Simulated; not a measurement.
# IrMo, PBE: a self-consistent calculation at fixed positions

Program: an electronic-structure code (development build), plane waves with its own PAW datasets. The system is an isolated atom, molecule or cluster in a periodic box.

## Input

Lengths are in Å, energies in eV and positions fractional. Keys for the starting density, mixing and convergence are left out.

```yaml
crystal:
  lattice:
    - [13.187794, 0.0, 0.0]
    - [0.0, 14.687504, 0.0]
    - [0.0, 0.0, 13.750056]
  atoms:
    - { symbol: Ir, position: [0.431202663, 0.63295934, 0.591589209], spin: 3.0 }
    - { symbol: Mo, position: [0.568797337, 0.36704066, 0.408410791], spin: 6.0 }
kpoints:
  mp_grid: { grid: [1, 1, 1], shift: [0.0, 0.0, 0.0] }
magnetization:
  spin_polarized: true
scf:
  occupations: { method: fermi_dirac }
hamiltonian:
  pseudopotentials: { kind: paw }
  xc: pbe
basis:
  ecutwfc: 420
```

## Result

- Free energy: -16877.9508 eV per cell, -8438.9754 eV per atom (its zero depends on the PAW datasets)
- Energy extrapolated to zero smearing: -16877.8372 eV per cell
- Valence electrons: 31
- k-points at the start of the run: 1
- Spin: collinear
- Total spin moment of the cell: about 3.0 μB

Electrons near each atom are the smooth valence density's integral over a sphere (radii in Å: Ir 1.40, Mo 1.40). The spheres may overlap, only waves up to 11 Å⁻¹ are summed, and the values aren't ionic charges. The spin moments are the program's own, from other spheres that don't overlap.

| Atom | Electrons | Spin moment, μB |
|---|---|---|
| Ir 1 | 15.27 | -2.79 |
| Mo 2 | 12.20 | 5.50 |

Long-wave Fourier components of the smooth valence density, as its integral over the cell times exp(-iG·r), in electrons:

| h k l | d, Å | Re | Im |
|---|---|---|---|
| 0 1 0 | 14.688 | -20.2 | 2.39 |
| 0 0 1 | 13.750 | -25.2 | 1.75 |
| 1 0 0 | 13.188 | -27.2 | -1.34 |
| 0 1 1 | 10.038 | 4.67 | -3.12 |
| 0 1 -1 | 10.038 | 28.2 | -0.81 |
| 1 1 0 | 9.813 | 26.8 | -1.23 |
| 1 -1 0 | 9.813 | 8.72 | 3.01 |
| 1 0 1 | 9.518 | 28.7 | -0.45 |
| 1 0 -1 | 9.518 | 15.5 | 2.65 |
| 1 1 1 | 7.987 | -15.8 | 2.55 |
| 1 1 -1 | 7.987 | -27.8 | -0.53 |
| 1 -1 1 | 7.987 | -21.7 | -1.96 |
| 1 -1 -1 | 7.987 | 7.57 | -2.98 |
| 0 2 0 | 7.344 | -2.75 | -3.03 |

This state isn't known to be the ground state.
